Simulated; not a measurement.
# CePd, a composed functional: a self-consistent calculation at fixed positions

Program: an electronic-structure code (development build), plane waves with its own PAW datasets. The cell is a known structure type with other elements put in, then strained and with its atoms displaced. It was generated, and needn't be a real material.

## Input

Lengths are in Å, energies in eV and positions fractional. Keys for the starting density, mixing and convergence are left out.

```yaml
crystal:
  lattice:
    - [3.736805, 0.109876, -0.064282]
    - [0.109876, 3.555767, -0.088088]
    - [-0.064282, -0.088088, 3.820388]
  atoms:
    - { symbol: Ce, position: [0.496473, 0.491296, 0.501277] }
    - { symbol: Pd, position: [0.006637, 0.021713, 0.002574] }
kpoints:
  mp_grid: { grid: [5, 5, 5], shift: [0.0, 0.5, 0.5] }
magnetization:
  spin_polarized: false
scf:
  occupations: { method: fermi_dirac }
  lower_state_search: "off"
hamiltonian:
  pseudopotentials: { kind: paw }
  xc:
    exchange: { pbe: { weight: 1.0, kappa: 1.148, mu: 0.1798 } }
    correlation: { pbe: { weight: 1.0, beta: 0.0653 } }
basis:
  ecutwfc: 420
```

## Result

- Free energy: -13486.3784 eV per cell, -6743.1892 eV per atom (its zero depends on the PAW datasets)
- Energy extrapolated to zero smearing: -13486.2465 eV per cell
- Valence electrons: 30
- k-points at the start of the run: 63
- Spin: not polarised

Electrons near each atom are the smooth valence density's integral over a sphere (radii in Å: Ce 1.40, Pd 1.40). The spheres may overlap, only waves up to 11 Å⁻¹ are summed, and the values aren't ionic charges.

| Atom | Electrons |
|---|---|
| Ce 1 | 9.28 |
| Pd 2 | 17.19 |

Long-wave Fourier components of the smooth valence density, as its integral over the cell times exp(-iG·r), in electrons:

| h k l | d, Å | Re | Im |
|---|---|---|---|
| 0 0 1 | 3.816 | 7.32 | -0.17 |
| 1 0 0 | 3.730 | 7.31 | -0.70 |
| 0 1 0 | 3.548 | 7.20 | -2.12 |
| 1 0 -1 | 2.711 | 14.4 | -0.16 |
| 0 1 -1 | 2.660 | 14.0 | -1.03 |
| 1 1 0 | 2.650 | 13.8 | -1.57 |
| 1 0 1 | 2.626 | 13.8 | -0.55 |
| 0 1 1 | 2.540 | 13.1 | -1.37 |
| 1 -1 0 | 2.498 | 12.9 | 0.83 |
| 1 1 -1 | 2.237 | 6.03 | -1.59 |
| 1 1 1 | 2.121 | 5.79 | -1.68 |
| 1 -1 1 | 2.101 | 5.87 | 0.69 |
| 1 -1 -1 | 2.079 | 5.81 | 0.91 |
| 0 0 2 | 1.908 | 8.03 | -0.24 |

This state isn't known to be the ground state.
